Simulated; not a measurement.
# Au2Cd2, a composed functional: a self-consistent calculation at fixed positions

Program: an electronic-structure code (development build), plane waves with its own PAW datasets. The cell is a crystal's, with a point defect. It was generated, and needn't be a real material.

## Input

Lengths are in Å, energies in eV and positions fractional. Keys for the starting density, mixing and convergence are left out.

```yaml
crystal:
  lattice:
    - [6.797807, -0.009119, 0.038648]
    - [-0.00456, 3.381187, 0.003751]
    - [0.019324, 0.003751, 3.385175]
  atoms:
    - { symbol: Au, position: [0.988501, 0.007449, 0.040799] }
    - { symbol: Cd, position: [0.517538, 0.981833, 0.031068] }
    - { symbol: Cd, position: [0.251502, 0.496996, 0.496834] }
    - { symbol: Au, position: [0.722948, 0.523241, 0.503666] }
kpoints:
  mp_grid: { grid: [3, 5, 5], shift: [0.0, 0.0, 0.5] }
magnetization:
  spin_polarized: false
scf:
  occupations: { method: fermi_dirac }
  lower_state_search: "off"
hamiltonian:
  pseudopotentials: { kind: paw }
  xc:
    exchange: { pbe: { weight: 1.0, kappa: 0.894, mu: 0.1174 } }
    correlation: lyp
basis:
  ecutwfc: 420
```

## Result

- Free energy: -42268.5951 eV per cell, -10567.1488 eV per atom (its zero depends on the PAW datasets)
- Energy extrapolated to zero smearing: -42268.5775 eV per cell
- Valence electrons: 78
- k-points at the start of the run: 38
- Spin: not polarised

Electrons near each atom are the smooth valence density's integral over a sphere (radii in Å: Au 1.40, Cd 1.40). The spheres may overlap, only waves up to 11 Å⁻¹ are summed, and the values aren't ionic charges.

| Atom | Electrons |
|---|---|
| Au 1 | 17.74 |
| Cd 2 | 18.88 |
| Cd 3 | 18.73 |
| Au 4 | 17.86 |

Long-wave Fourier components of the smooth valence density, as its integral over the cell times exp(-iG·r), in electrons:

| h k l | d, Å | Re | Im |
|---|---|---|---|
| 1 0 0 | 6.798 | -4.11 | 1.89 |
| 2 0 0 | 3.399 | 0.29 | -5.40 |
| 0 0 1 | 3.385 | -0.69 | -6.09 |
| 0 1 0 | 3.381 | 0.04 | 2.66 |
| 1 0 1 | 3.044 | 0.35 | 3.72 |
| 1 -1 0 | 3.031 | 2.64 | 6.70 |
| 1 1 0 | 3.024 | -1.54 | 1.94 |
| 1 0 -1 | 3.016 | 0.40 | 4.57 |
| 2 0 1 | 2.412 | 39.6 | -2.68 |
| 2 -1 0 | 2.400 | 39.0 | 1.95 |
| 0 1 1 | 2.395 | 40.2 | -4.76 |
| 2 1 0 | 2.394 | 40.5 | 1.48 |
| 0 1 -1 | 2.389 | 39.9 | 4.17 |
| 2 0 -1 | 2.385 | 39.2 | 6.10 |

This state isn't known to be the ground state.
